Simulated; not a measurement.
# AgO, a composed functional: a self-consistent calculation at fixed positions

Program: an electronic-structure code (development build), plane waves with its own PAW datasets. The cell is a known structure type with other elements put in, at an estimated volume. It was generated, and needn't be a real material.

## Input

Lengths are in Å, energies in eV and positions fractional. Keys for the starting density, mixing and convergence are left out.

```yaml
crystal:
  lattice:
    - [0.0, 2.270738, 2.270738]
    - [2.270738, 0.0, 2.270738]
    - [2.270738, 2.270738, 0.0]
  atoms:
    - { symbol: Ag, position: [0.0, 0.0, 0.0] }
    - { symbol: O, position: [0.5, 0.5, 0.5] }
kpoints:
  mp_grid: { grid: [7, 7, 7], shift: [0.0, 0.0, 0.0] }
magnetization:
  spin_polarized: false
scf:
  occupations: { method: fermi_dirac }
  lower_state_search: "off"
hamiltonian:
  pseudopotentials: { kind: paw }
  xc: { exchange: slater, correlation: pbe }
basis:
  ecutwfc: 420
```

## Result

- Free energy: -7950.0422 eV per cell, -3975.0211 eV per atom (its zero depends on the PAW datasets)
- Energy extrapolated to zero smearing: -7950.0112 eV per cell
- Valence electrons: 25
- k-points at the start of the run: 20
- Spin: not polarised

Electrons near each atom are the smooth valence density's integral over a sphere (radii in Å: Ag 1.40, O 0.95). The spheres may overlap, only waves up to 11 Å⁻¹ are summed, and the values aren't ionic charges.

| Atom | Electrons |
|---|---|
| Ag 1 | 18.09 |
| O 2 | 5.46 |

Long-wave Fourier components of the smooth valence density, as the integral over the cell of the density times exp(-iG·r), in electrons:

| h k l | d, Å | Re | Im |
|---|---|---|---|
| 0 0 1 | 2.622 | 7.34 | 0.00 |
| 0 1 0 | 2.622 | 7.34 | 0.00 |
| 1 0 0 | 2.622 | 7.34 | 0.00 |
| 1 1 1 | 2.622 | 7.34 | 0.00 |
| 0 1 1 | 2.271 | 13.2 | 0.00 |
| 1 0 1 | 2.271 | 13.2 | 0.00 |
| 1 1 0 | 2.271 | 13.2 | 0.00 |
| 0 1 -1 | 1.606 | 7.82 | 0.00 |
| 1 0 -1 | 1.606 | 7.82 | 0.00 |
| 1 1 2 | 1.606 | 7.82 | 0.00 |
| 1 -1 0 | 1.606 | 7.82 | 0.00 |
| 1 2 1 | 1.606 | 7.82 | 0.00 |
| 2 1 1 | 1.606 | 7.82 | 0.00 |
| 0 1 2 | 1.369 | 2.65 | 0.00 |

This state isn't known to be the ground state.
